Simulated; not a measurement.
# Br8B2, a composed functional: a self-consistent calculation at fixed positions

Program: an electronic-structure code (development build), plane waves with its own PAW datasets. The cell is a known structure type with other elements put in, then strained and with its atoms displaced. It was generated, and needn't be a real material.

## Input

Lengths are in Å, energies in eV and positions fractional. Keys for the starting density, mixing and convergence are left out.

```yaml
crystal:
  lattice:
    - [-4.39922, 4.198057, 3.778243]
    - [4.286314, -4.372693, 3.846698]
    - [4.218542, 4.192014, -3.971907]
  atoms:
    - { symbol: Br, position: [0.3662, 0.805806, 0.540192] }
    - { symbol: Br, position: [0.793802, 0.725588, 0.48864] }
    - { symbol: Br, position: [0.667062, 0.758676, 0.894566] }
    - { symbol: Br, position: [0.79306, 0.364659, 0.062821] }
    - { symbol: Br, position: [0.658926, 0.204061, 0.44923] }
    - { symbol: Br, position: [0.188478, 0.571683, 0.967247] }
    - { symbol: Br, position: [0.216991, 0.143712, 0.001836] }
    - { symbol: Br, position: [0.209943, 0.31541, 0.582844] }
    - { symbol: B, position: [0.138193, 0.877516, 0.218552] }
    - { symbol: B, position: [0.891332, 0.100533, 0.782257] }
kpoints:
  mp_grid: { grid: [3, 3, 3], shift: [0.0, 0.5, 0.0] }
magnetization:
  spin_polarized: false
scf:
  occupations: { method: fermi_dirac }
  lower_state_search: "off"
hamiltonian:
  pseudopotentials: { kind: paw }
  xc: { exchange: slater, correlation: lda }
basis:
  ecutwfc: 420
```

## Result

- Free energy: -21841.2573 eV per cell, -2184.1257 eV per atom (its zero depends on the PAW datasets)
- Energy extrapolated to zero smearing: -21841.0521 eV per cell
- Valence electrons: 62
- k-points at the start of the run: 14
- Spin: not polarised

Electrons near each atom are the smooth valence density's integral over a sphere (radii in Å: Br 1.40, B 1.15). The spheres may overlap, only waves up to 11 Å⁻¹ are summed, and the values aren't ionic charges.

| Atom | Electrons |
|---|---|
| Br 1 | 5.82 |
| Br 2 | 5.84 |
| Br 3 | 5.82 |
| Br 4 | 5.82 |
| Br 5 | 5.81 |
| Br 6 | 5.85 |
| Br 7 | 5.95 |
| Br 8 | 5.81 |
| B 9 | 1.84 |
| B 10 | 2.00 |

Long-wave Fourier components of the smooth valence density, as its integral over the cell times exp(-iG·r), in electrons:

| h k l | d, Å | Re | Im |
|---|---|---|---|
| 1 -1 0 | 6.100 | -0.15 | 3.37 |
| 0 0 1 | 5.839 | 0.25 | 4.27 |
| 0 1 -1 | 5.772 | -1.70 | -2.18 |
| 1 0 -1 | 5.761 | 4.11 | -1.86 |
| 0 1 0 | 5.586 | -1.04 | -0.04 |
| 1 0 0 | 5.508 | 1.26 | -0.13 |
| 1 -1 -1 | 4.248 | 9.23 | -5.23 |
| 1 -1 1 | 4.189 | -7.07 | 5.41 |
| 1 1 -1 | 3.808 | 0.32 | 0.75 |
| 1 -2 1 | 3.458 | 11.4 | -1.48 |
| 2 -1 -1 | 3.450 | -7.06 | -2.04 |
| 1 -2 0 | 3.432 | 5.28 | -4.58 |
| 1 0 -2 | 3.410 | 4.52 | 1.04 |
| 0 1 -2 | 3.397 | 1.27 | -2.18 |

This state isn't known to be the ground state.
